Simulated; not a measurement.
# Be4NiCu3, a composed functional: a self-consistent calculation at fixed positions

Program: an electronic-structure code (development build), plane waves with its own PAW datasets. The cell is a crystal's, with a point defect. It was generated, and needn't be a real material.

## Input

Lengths are in Å, energies in eV and positions fractional. Keys for the starting density, mixing and convergence are left out.

```yaml
crystal:
  lattice:
    - [2.718969, 2.694847, -2.721496]
    - [-2.700719, 2.637662, 2.682561]
    - [2.778411, -0.010342, 2.770596]
  atoms:
    - { symbol: Be, position: [0.966681, 0.00167, 0.008338] }
    - { symbol: Be, position: [0.466124, 0.516179, 0.990355] }
    - { symbol: Be, position: [0.748877, 0.196563, 0.441524] }
    - { symbol: Be, position: [0.255554, 0.739711, 0.511093] }
    - { symbol: Ni, position: [0.280229, 0.227054, 0.521442] }
    - { symbol: Cu, position: [0.799065, 0.754752, 0.550126] }
    - { symbol: Cu, position: [0.45066, 0.98867, 0.934439] }
    - { symbol: Cu, position: [0.002579, 0.532126, 0.95477] }
kpoints:
  mp_grid: { grid: [4, 4, 5], shift: [0.0, 0.5, 0.5] }
magnetization:
  spin_polarized: false
scf:
  occupations: { method: gaussian, width: 0.1836 }
  lower_state_search: "off"
hamiltonian:
  pseudopotentials: { kind: paw }
  xc: { exchange: r2scan, correlation: pbe }
basis:
  ecutwfc: 500
```

## Result

- Free energy: -26109.4844 eV per cell, -3263.6855 eV per atom (its zero depends on the PAW datasets)
- Energy extrapolated to zero smearing: -26109.4636 eV per cell
- Valence electrons: 83
- k-points at the start of the run: 40
- Spin: not polarised

Electrons near each atom are the smooth valence density's integral over a sphere (radii in Å: Be 1.31, Ni 1.38, Cu 1.40). The spheres may overlap, only waves up to 11 Å⁻¹ are summed, and the values aren't ionic charges.

| Atom | Electrons |
|---|---|
| Be 1 | 2.25 |
| Be 2 | 2.12 |
| Be 3 | 2.10 |
| Be 4 | 2.43 |
| Ni 5 | 17.95 |
| Cu 6 | 19.05 |
| Cu 7 | 19.11 |
| Cu 8 | 18.99 |

Long-wave Fourier components of the smooth valence density, as its integral over the cell times exp(-iG·r), in electrons:

| h k l | d, Å | Re | Im |
|---|---|---|---|
| 1 0 0 | 4.406 | 2.83 | -4.95 |
| 0 1 0 | 4.344 | 3.38 | 5.77 |
| 0 0 1 | 3.924 | -0.08 | 17.8 |
| 1 -1 0 | 3.826 | -1.66 | -15.2 |
| 1 0 -1 | 2.934 | 0.03 | -3.63 |
| 1 0 1 | 2.926 | -0.70 | -4.66 |
| 0 1 -1 | 2.921 | 1.29 | 1.20 |
| 0 1 1 | 2.903 | -7.00 | 5.29 |
| 1 -1 1 | 2.743 | -45.0 | -0.87 |
| 1 -1 -1 | 2.736 | -52.6 | 5.82 |
| 1 1 0 | 2.666 | -50.4 | 3.35 |
| 2 -1 0 | 2.315 | -0.55 | 4.89 |
| 1 -2 0 | 2.288 | 1.45 | 0.85 |
| 1 1 -1 | 2.211 | 0.57 | 7.01 |

This state isn't known to be the ground state.
